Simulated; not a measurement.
# Ag2Ti2S4, r2SCAN +U: a self-consistent calculation at fixed positions

Program: an electronic-structure code (development build), plane waves with its own PAW datasets. The cell is a known structure type with other elements put in, at an estimated volume. It was generated, and needn't be a real material.

## Input

Lengths are in Å, energies in eV and positions fractional. Keys for the starting density, mixing and convergence are left out.

```yaml
crystal:
  lattice:
    - [3.53928604, 0.0, 6.91677509]
    - [-1.76964302, 3.06511245, 0.0]
    - [3.53928604, 0.0, -6.91677509]
  atoms:
    - { symbol: Ag, position: [0.43915, 0.6667, 0.89415] }
    - { symbol: Ag, position: [0.93915, 0.6667, 0.39415] }
    - { symbol: Ti, position: [0.0, 0.0, 0.0], spin: 1.0 }
    - { symbol: Ti, position: [0.5, 0.0, 0.5], spin: -1.0 }
    - { symbol: S, position: [0.25965, 0.6667, 0.07365] }
    - { symbol: S, position: [0.75965, 0.6667, 0.57365] }
    - { symbol: S, position: [0.24035, 0.3333, 0.42635] }
    - { symbol: S, position: [0.74035, 0.3333, 0.92635] }
kpoints:
  mp_grid: { grid: [3, 6, 3], shift: [0.5, 0.5, 0.5] }
magnetization:
  spin_polarized: true
scf:
  occupations: { method: gaussian, width: 0.2609 }
hamiltonian:
  pseudopotentials: { kind: paw }
  xc: r2scan
  hubbard:
    projectors: all-electron-ortho-atomic
    sites: [{ species: Ti, l: d, u_eff: 3.53 }]
basis:
  ecutwfc: 500
```

## Result

- Free energy: -23842.6745 eV per cell, -2980.3343 eV per atom (its zero depends on the PAW datasets)
- Energy extrapolated to zero smearing: -23842.6745 eV per cell
- Valence electrons: 86
- k-points at the start of the run: 27
- Spin: collinear
- Total spin moment of the cell: about 0.0 μB

Electrons near each atom are the smooth valence density's integral over a sphere (radii in Å: Ag 1.40, Ti 1.40, S 1.32). The spheres may overlap, only waves up to 11 Å⁻¹ are summed, and the values aren't ionic charges. The spin moments are the program's own, from other spheres that don't overlap.

| Atom | Electrons | Spin moment, μB |
|---|---|---|
| Ag 1 | 17.93 | 0.00 |
| Ag 2 | 17.93 | 0.00 |
| Ti 3 | 11.08 | 0.80 |
| Ti 4 | 11.08 | -0.80 |
| S 5 | 5.58 | -0.01 |
| S 6 | 5.58 | 0.01 |
| S 7 | 5.60 | 0.00 |
| S 8 | 5.60 | 0.00 |

Long-wave Fourier components of the smooth valence density, as its integral over the cell times exp(-iG·r), in electrons:

| h k l | d, Å | Re | Im |
|---|---|---|---|
| 1 0 -1 | 6.917 | -4.08 | 9.62 |
| 2 0 -2 | 3.458 | 30.2 | -14.8 |
| 0 1 0 | 3.065 | -3.58 | 22.2 |
| 1 0 1 | 3.065 | -3.58 | -22.2 |
| 1 -1 1 | 3.065 | -3.67 | 22.2 |
| 1 1 -1 | 2.802 | 25.2 | -23.4 |
| 1 -1 -1 | 2.802 | 21.7 | 16.6 |
| 0 0 2 | 2.802 | 25.2 | 23.4 |
| 0 1 -2 | 2.802 | 21.7 | 16.6 |
| 2 0 0 | 2.802 | 21.7 | 16.6 |
| 2 -1 0 | 2.802 | 25.0 | -23.4 |
| 3 0 -3 | 2.306 | -7.57 | 15.0 |
| 2 1 -2 | 2.294 | 17.7 | 20.0 |
| 2 -1 -2 | 2.294 | -8.22 | -9.29 |

This state isn't known to be the ground state.
